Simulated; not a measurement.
# Hg4P6I2, PBE: a self-consistent calculation at fixed positions

Program: an electronic-structure code (development build), plane waves with its own PAW datasets. The cell is a known structure type with other elements put in, at an estimated volume. It was generated, and needn't be a real material.

## Input

Lengths are in Å, energies in eV and positions fractional. Keys for the starting density, mixing and convergence are left out.

```yaml
crystal:
  lattice:
    - [4.175499, 4.728146, 0.0]
    - [4.175499, -4.728146, 0.0]
    - [1.296051, 0.0, -7.503367]
  atoms:
    - { symbol: Hg, position: [0.141, 0.859, 0.0] }
    - { symbol: Hg, position: [0.859, 0.141, 0.5] }
    - { symbol: Hg, position: [0.645, 0.355, 0.931] }
    - { symbol: Hg, position: [0.355, 0.645, 0.431] }
    - { symbol: P, position: [0.19, 0.104, 0.676] }
    - { symbol: P, position: [0.104, 0.19, 0.176] }
    - { symbol: P, position: [0.032, 0.452, 0.96] }
    - { symbol: P, position: [0.452, 0.032, 0.46] }
    - { symbol: P, position: [0.432, 0.344, 0.239] }
    - { symbol: P, position: [0.344, 0.432, 0.739] }
    - { symbol: I, position: [0.614, 0.866, 0.94] }
    - { symbol: I, position: [0.866, 0.614, 0.44] }
kpoints:
  mp_grid: { grid: [3, 3, 3], shift: [0.0, 0.0, 0.0] }
magnetization:
  spin_polarized: false
scf:
  occupations: { method: fermi_dirac, width: 0.0262 }
  lower_state_search: "off"
hamiltonian:
  pseudopotentials: { kind: paw }
  xc: pbe
basis:
  ecutwfc: 420
```

## Result

- Free energy: -74813.4929 eV per cell, -6234.4577 eV per atom (its zero depends on the PAW datasets)
- Energy extrapolated to zero smearing: -74813.4929 eV per cell
- Valence electrons: 144
- k-points at the start of the run: 10
- Spin: not polarised

Electrons near each atom are the smooth valence density's integral over a sphere (radii in Å: Hg 1.40, P 1.39, I 1.40). The spheres may overlap, only waves up to 11 Å⁻¹ are summed, and the values aren't ionic charges.

| Atom | Electrons |
|---|---|
| Hg 1 | 18.55 |
| Hg 2 | 18.55 |
| Hg 3 | 18.64 |
| Hg 4 | 18.64 |
| P 5 | 4.49 |
| P 6 | 4.49 |
| P 7 | 4.45 |
| P 8 | 4.45 |
| P 9 | 4.46 |
| P 10 | 4.46 |
| I 11 | 15.08 |
| I 12 | 15.08 |

Long-wave Fourier components of the smooth valence density, as its integral over the cell times exp(-iG·r), in electrons:

| h k l | d, Å | Re | Im |
|---|---|---|---|
| 0 1 0 | 6.208 | -1.66 | 8.03 |
| 1 0 0 | 6.208 | -1.66 | 8.03 |
| 0 1 1 | 5.117 | 19.6 | 7.92 |
| 1 0 1 | 5.117 | -19.6 | -7.92 |
| 1 -1 0 | 4.728 | -9.44 | 0.00 |
| 0 1 -1 | 4.507 | 3.10 | -3.40 |
| 1 0 -1 | 4.507 | -3.10 | 3.40 |
| 1 1 0 | 4.115 | 29.8 | -3.61 |
| 1 -1 1 | 4.000 | 2.14 | -29.4 |
| 1 -1 -1 | 4.000 | -2.14 | -29.4 |
| 0 0 2 | 3.752 | 61.7 | 36.2 |
| 0 1 2 | 3.410 | -5.80 | 0.12 |
| 1 0 2 | 3.410 | -5.80 | 0.12 |
| 0 2 0 | 3.104 | -8.38 | 0.39 |

This state isn't known to be the ground state.
